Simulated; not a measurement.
# Ba2O6TbSb, PBE: a self-consistent calculation at fixed positions

Program: an electronic-structure code (development build), plane waves with its own PAW datasets. The cell matches entry 1535918 of the Crystallography Open Database, at 1.000 times its volume per atom.

## Input

Lengths are in Å, energies in eV and positions fractional. Keys for the starting density, mixing and convergence are left out.

```yaml
crystal:
  lattice:
    - [0.0, 4.22657897, 4.22657897]
    - [4.22657897, 0.0, 4.22657897]
    - [4.22657897, 4.22657897, 0.0]
  atoms:
    - { symbol: Ba, position: [0.25, 0.25, 0.25] }
    - { symbol: Ba, position: [0.75, 0.75, 0.75] }
    - { symbol: O, position: [0.765, 0.235, 0.235] }
    - { symbol: O, position: [0.235, 0.765, 0.235] }
    - { symbol: O, position: [0.235, 0.765, 0.765] }
    - { symbol: O, position: [0.765, 0.235, 0.765] }
    - { symbol: O, position: [0.235, 0.235, 0.765] }
    - { symbol: O, position: [0.765, 0.765, 0.235] }
    - { symbol: Tb, position: [0.5, 0.5, 0.5] }
    - { symbol: Sb, position: [0.0, 0.0, 0.0] }
kpoints:
  mp_grid: { grid: [4, 4, 4], shift: [0.0, 0.0, 0.0] }
magnetization:
  spin_polarized: true
scf:
  occupations: { method: fermi_dirac }
hamiltonian:
  pseudopotentials: { kind: paw }
  xc: pbe
basis:
  ecutwfc: 420
```

## Result

- Free energy: -31743.2923 eV per cell, -3174.3292 eV per atom (its zero depends on the PAW datasets)
- Energy extrapolated to zero smearing: -31743.2600 eV per cell
- Valence electrons: 90
- k-points at the start of the run: 8
- Spin: collinear
- Total spin moment of the cell: about 6.0 μB

Electrons near each atom are the smooth valence density's integral over a sphere (radii in Å: Ba 1.40, O 0.95, Tb 1.40, Sb 1.40). The spheres may overlap, only waves up to 11 Å⁻¹ are summed, and the values aren't ionic charges. The spin moments are the program's own, from other spheres that don't overlap.

| Atom | Electrons | Spin moment, μB |
|---|---|---|
| Ba 1 | 7.36 | 0.00 |
| Ba 2 | 7.36 | 0.00 |
| O 3 | 5.72 | 0.01 |
| O 4 | 5.72 | 0.01 |
| O 5 | 5.72 | 0.01 |
| O 6 | 5.72 | 0.01 |
| O 7 | 5.72 | 0.01 |
| O 8 | 5.72 | 0.01 |
| Tb 9 | 17.03 | 5.80 |
| Sb 10 | 14.01 | 0.00 |

Long-wave Fourier components of the smooth valence density, as its integral over the cell times exp(-iG·r), in electrons:

| h k l | d, Å | Re | Im |
|---|---|---|---|
| 0 0 1 | 4.880 | -0.41 | 0.00 |
| 0 1 0 | 4.880 | -0.41 | 0.00 |
| 1 0 0 | 4.880 | -0.41 | 0.00 |
| 1 1 1 | 4.880 | -0.41 | 0.00 |
| 0 1 1 | 4.227 | 24.8 | 0.00 |
| 1 0 1 | 4.227 | 24.8 | 0.00 |
| 1 1 0 | 4.227 | 24.8 | 0.00 |
| 0 1 -1 | 2.989 | 18.2 | 0.00 |
| 1 0 -1 | 2.989 | 18.2 | 0.00 |
| 1 1 2 | 2.989 | 18.2 | 0.00 |
| 1 2 1 | 2.989 | 18.2 | 0.00 |
| 1 -1 0 | 2.989 | 18.2 | 0.00 |
| 2 1 1 | 2.989 | 18.2 | 0.00 |
| 0 1 2 | 2.549 | -3.18 | 0.00 |

This state isn't known to be the ground state. An open f shell has many self-consistent states, and a run often ends in a higher one.
